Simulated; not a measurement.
# Ca4Ga4Pt4, r2SCAN: a self-consistent calculation at fixed positions

Program: an electronic-structure code (development build), plane waves with its own PAW datasets. The cell is disordered. It was generated, and needn't be a real material.

## Input

Lengths are in Å, energies in eV and positions fractional. Keys for the starting density, mixing and convergence are left out.

```yaml
crystal:
  lattice:
    - [4.764182, -0.626668, -1.461684]
    - [0.939987, 8.448354, 0.133765]
    - [3.70296, -0.517841, 5.33458]
  atoms:
    - { symbol: Ca, position: [0.682583, 0.369591, 0.076604] }
    - { symbol: Ca, position: [0.61187, 0.29158, 0.566296] }
    - { symbol: Ca, position: [0.546908, 0.889686, 0.686044] }
    - { symbol: Ca, position: [0.027793, 0.10978, 0.757752] }
    - { symbol: Ga, position: [0.008791, 0.911655, 0.2956] }
    - { symbol: Ga, position: [0.729302, 0.583849, 0.736532] }
    - { symbol: Ga, position: [0.179687, 0.71265, 0.511257] }
    - { symbol: Ga, position: [0.623975, 0.035778, 0.167746] }
    - { symbol: Pt, position: [0.143428, 0.199404, 0.160543] }
    - { symbol: Pt, position: [0.974552, 0.771409, 0.945669] }
    - { symbol: Pt, position: [0.734181, 0.642464, 0.342559] }
    - { symbol: Pt, position: [0.408742, 0.70793, 0.093044] }
kpoints:
  mp_grid: { grid: [4, 2, 3], shift: [0.5, 0.0, 0.5] }
magnetization:
  spin_polarized: false
scf:
  occupations: { method: fermi_dirac, width: 0.0192 }
  lower_state_search: "off"
hamiltonian:
  pseudopotentials: { kind: paw }
  xc: r2scan
basis:
  ecutwfc: 500
```

## Result

- Free energy: -72598.1857 eV per cell, -6049.8488 eV per atom (its zero depends on the PAW datasets)
- Energy extrapolated to zero smearing: -72598.1804 eV per cell
- Valence electrons: 164
- k-points at the start of the run: 12
- Spin: not polarised

Electrons near each atom are the smooth valence density's integral over a sphere (radii in Å: Ca 1.40, Ga 1.40, Pt 1.40). The spheres may overlap, only waves up to 11 Å⁻¹ are summed, and the values aren't ionic charges.

| Atom | Electrons |
|---|---|
| Ca 1 | 8.55 |
| Ca 2 | 8.45 |
| Ca 3 | 8.59 |
| Ca 4 | 8.53 |
| Ga 5 | 12.26 |
| Ga 6 | 12.24 |
| Ga 7 | 12.12 |
| Ga 8 | 11.95 |
| Pt 9 | 16.94 |
| Pt 10 | 17.05 |
| Pt 11 | 17.05 |
| Pt 12 | 17.06 |

Long-wave Fourier components of the smooth valence density, as the integral over the cell of the density times exp(-iG·r), in electrons:

| h k l | d, Å | Re | Im |
|---|---|---|---|
| 0 1 0 | 8.499 | 6.90 | 36.7 |
| 0 0 1 | 6.192 | 14.8 | -23.6 |
| 0 1 1 | 5.015 | 5.89 | -11.5 |
| 0 1 -1 | 4.994 | 9.13 | 5.97 |
| 1 0 0 | 4.772 | 7.65 | 18.2 |
| 1 0 1 | 4.520 | -3.27 | -4.66 |
| 0 2 0 | 4.250 | -33.4 | -23.6 |
| 1 -1 0 | 4.204 | 16.6 | -17.3 |
| 1 1 0 | 4.120 | 10.7 | -12.1 |
| 1 -1 1 | 4.023 | 13.4 | 1.26 |
| 1 1 1 | 3.959 | -0.74 | -3.71 |
| 0 2 1 | 3.511 | -13.8 | 6.35 |
| 0 2 -1 | 3.497 | -3.09 | -4.09 |
| 1 0 -1 | 3.315 | 7.08 | -3.14 |

This state isn't known to be the ground state.
